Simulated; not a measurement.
# As2CaZn2SrPt3Al2, r2SCAN: a self-consistent calculation at fixed positions

Program: an electronic-structure code (development build), plane waves with its own PAW datasets. The cell is a stack of two films. It was generated, and needn't be a real material.

## Input

Lengths are in Å, energies in eV and positions fractional. Keys for the starting density, mixing and convergence are left out.

```yaml
crystal:
  lattice:
    - [4.776377, -0.023008, 0.05924]
    - [-2.408114, 4.19628, -0.08029]
    - [0.128061, -0.126482, 10.526759]
  atoms:
    - { symbol: As, position: [0.402884, 0.607554, 0.351896] }
    - { symbol: As, position: [0.751186, 0.333399, 0.145241] }
    - { symbol: Ca, position: [0.031263, 0.034087, 0.239627] }
    - { symbol: Zn, position: [0.459225, 0.730354, 0.050634] }
    - { symbol: Zn, position: [0.706332, 0.303853, 0.414956] }
    - { symbol: Sr, position: [0.541656, 0.365532, 0.859086] }
    - { symbol: Pt, position: [0.122896, 0.428773, 0.607427] }
    - { symbol: Pt, position: [0.034877, 0.870841, 0.620828] }
    - { symbol: Pt, position: [0.543726, 0.895715, 0.60255] }
    - { symbol: Al, position: [0.293359, 0.750499, 0.881309] }
    - { symbol: Al, position: [0.936946, 0.005565, 0.83132] }
kpoints:
  mp_grid: { grid: [4, 4, 2], shift: [0.0, 0.5, 0.5] }
magnetization:
  spin_polarized: false
scf:
  occupations: { method: gaussian, width: 0.011 }
  lower_state_search: "off"
hamiltonian:
  pseudopotentials: { kind: paw }
  xc: r2scan
basis:
  ecutwfc: 500
```

## Result

- Free energy: -60443.3764 eV per cell, -5494.8524 eV per atom (its zero depends on the PAW datasets)
- Energy extrapolated to zero smearing: -60443.3761 eV per cell
- Valence electrons: 134
- k-points at the start of the run: 16
- Spin: not polarised

Electrons near each atom are the smooth valence density's integral over a sphere (radii in Å: As 1.40, Ca 1.40, Zn 1.40, Sr 1.40, Pt 1.40, Al 1.40). The spheres may overlap, only waves up to 11 Å⁻¹ are summed, and the values aren't ionic charges.

| Atom | Electrons |
|---|---|
| As 1 | 14.03 |
| As 2 | 14.07 |
| Ca 3 | 8.59 |
| Zn 4 | 11.47 |
| Zn 5 | 11.13 |
| Sr 6 | 8.44 |
| Pt 7 | 17.69 |
| Pt 8 | 17.59 |
| Pt 9 | 17.75 |
| Al 10 | 2.65 |
| Al 11 | 2.42 |

Long-wave Fourier components of the smooth valence density, as its integral over the cell times exp(-iG·r), in electrons:

| h k l | d, Å | Re | Im |
|---|---|---|---|
| 0 0 1 | 10.522 | -28.8 | 2.35 |
| 0 0 2 | 5.261 | 4.69 | -32.0 |
| 0 1 0 | 4.184 | -7.97 | 4.85 |
| 1 -1 0 | 4.164 | -12.4 | 17.1 |
| 1 0 0 | 4.131 | -10.2 | 2.78 |
| 0 1 -1 | 3.920 | 6.61 | -15.2 |
| 1 -1 1 | 3.916 | 6.11 | -7.00 |
| 1 0 1 | 3.858 | 0.96 | 16.1 |
| 0 1 1 | 3.856 | -14.1 | 5.56 |
| 1 0 -1 | 3.833 | -21.4 | -0.98 |
| 1 -1 -1 | 3.828 | 2.02 | -11.6 |
| 0 0 3 | 3.507 | 16.2 | 16.8 |
| 1 -1 2 | 3.319 | -3.89 | 20.7 |
| 0 1 -2 | 3.313 | -13.9 | 21.9 |

This state isn't known to be the ground state.
